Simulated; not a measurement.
# Hg2W4O8, a composed functional: a self-consistent calculation at fixed positions

Program: an electronic-structure code (development build), plane waves with its own PAW datasets. The cell is a known structure type with other elements put in, at an estimated volume. It was generated, and needn't be a real material.

## Input

Lengths are in Å, energies in eV and positions fractional. Keys for the starting density, mixing and convergence are left out.

```yaml
crystal:
  lattice:
    - [0.0, 4.467414, 4.467414]
    - [4.467414, 0.0, 4.467414]
    - [4.467414, 4.467414, 0.0]
  atoms:
    - { symbol: Hg, position: [0.375, 0.375, 0.375] }
    - { symbol: Hg, position: [0.625, 0.625, 0.625] }
    - { symbol: W, position: [0.0, 0.0, 0.0] }
    - { symbol: W, position: [0.5, 0.0, 0.0] }
    - { symbol: W, position: [0.0, 0.0, 0.5] }
    - { symbol: W, position: [0.0, 0.5, 0.0] }
    - { symbol: O, position: [0.22968, 0.22968, 0.22968] }
    - { symbol: O, position: [0.18904, 0.77032, 0.77032] }
    - { symbol: O, position: [0.22968, 0.22968, 0.81096] }
    - { symbol: O, position: [0.77032, 0.18904, 0.77032] }
    - { symbol: O, position: [0.81096, 0.22968, 0.22968] }
    - { symbol: O, position: [0.77032, 0.77032, 0.77032] }
    - { symbol: O, position: [0.22968, 0.81096, 0.22968] }
    - { symbol: O, position: [0.77032, 0.77032, 0.18904] }
kpoints:
  mp_grid: { grid: [4, 4, 4], shift: [0.0, 0.0, 0.0] }
magnetization:
  spin_polarized: false
scf:
  occupations: { method: fermi_dirac }
  lower_state_search: "off"
hamiltonian:
  pseudopotentials: { kind: paw }
  xc: { exchange: r2scan, correlation: pbe }
basis:
  ecutwfc: 500
```

## Result

- Free energy: -73773.1560 eV per cell, -5269.5111 eV per atom (its zero depends on the PAW datasets)
- Energy extrapolated to zero smearing: -73772.8975 eV per cell
- Valence electrons: 144
- k-points at the start of the run: 8
- Spin: not polarised

Electrons near each atom are the smooth valence density's integral over a sphere (radii in Å: Hg 1.40, W 1.40, O 0.95). The spheres may overlap, only waves up to 11 Å⁻¹ are summed, and the values aren't ionic charges.

| Atom | Electrons |
|---|---|
| Hg 1 | 18.64 |
| Hg 2 | 18.64 |
| W 3 | 12.79 |
| W 4 | 12.79 |
| W 5 | 12.79 |
| W 6 | 12.79 |
| O 7 | 5.83 |
| O 8 | 5.83 |
| O 9 | 5.83 |
| O 10 | 5.83 |
| O 11 | 5.83 |
| O 12 | 5.83 |
| O 13 | 5.83 |
| O 14 | 5.83 |

Long-wave Fourier components of the smooth valence density, as its integral over the cell times exp(-iG·r), in electrons:

| h k l | d, Å | Re | Im |
|---|---|---|---|
| 0 0 1 | 5.159 | 6.15 | 0.00 |
| 0 1 0 | 5.159 | 6.15 | 0.00 |
| 1 0 0 | 5.159 | 6.15 | 0.00 |
| 1 1 1 | 5.159 | -6.15 | 0.00 |
| 0 1 -1 | 3.159 | 28.5 | 0.00 |
| 1 0 -1 | 3.159 | 28.5 | 0.00 |
| 1 1 2 | 3.159 | -28.5 | 0.00 |
| 1 2 1 | 3.159 | -28.5 | 0.00 |
| 1 -1 0 | 3.159 | 28.5 | 0.00 |
| 2 1 1 | 3.159 | -28.5 | 0.00 |
| 0 1 2 | 2.694 | 26.6 | 0.00 |
| 0 2 1 | 2.694 | 26.6 | 0.00 |
| 1 0 2 | 2.694 | 26.6 | 0.00 |
| 1 1 -1 | 2.694 | -26.6 | 0.00 |

This state isn't known to be the ground state.
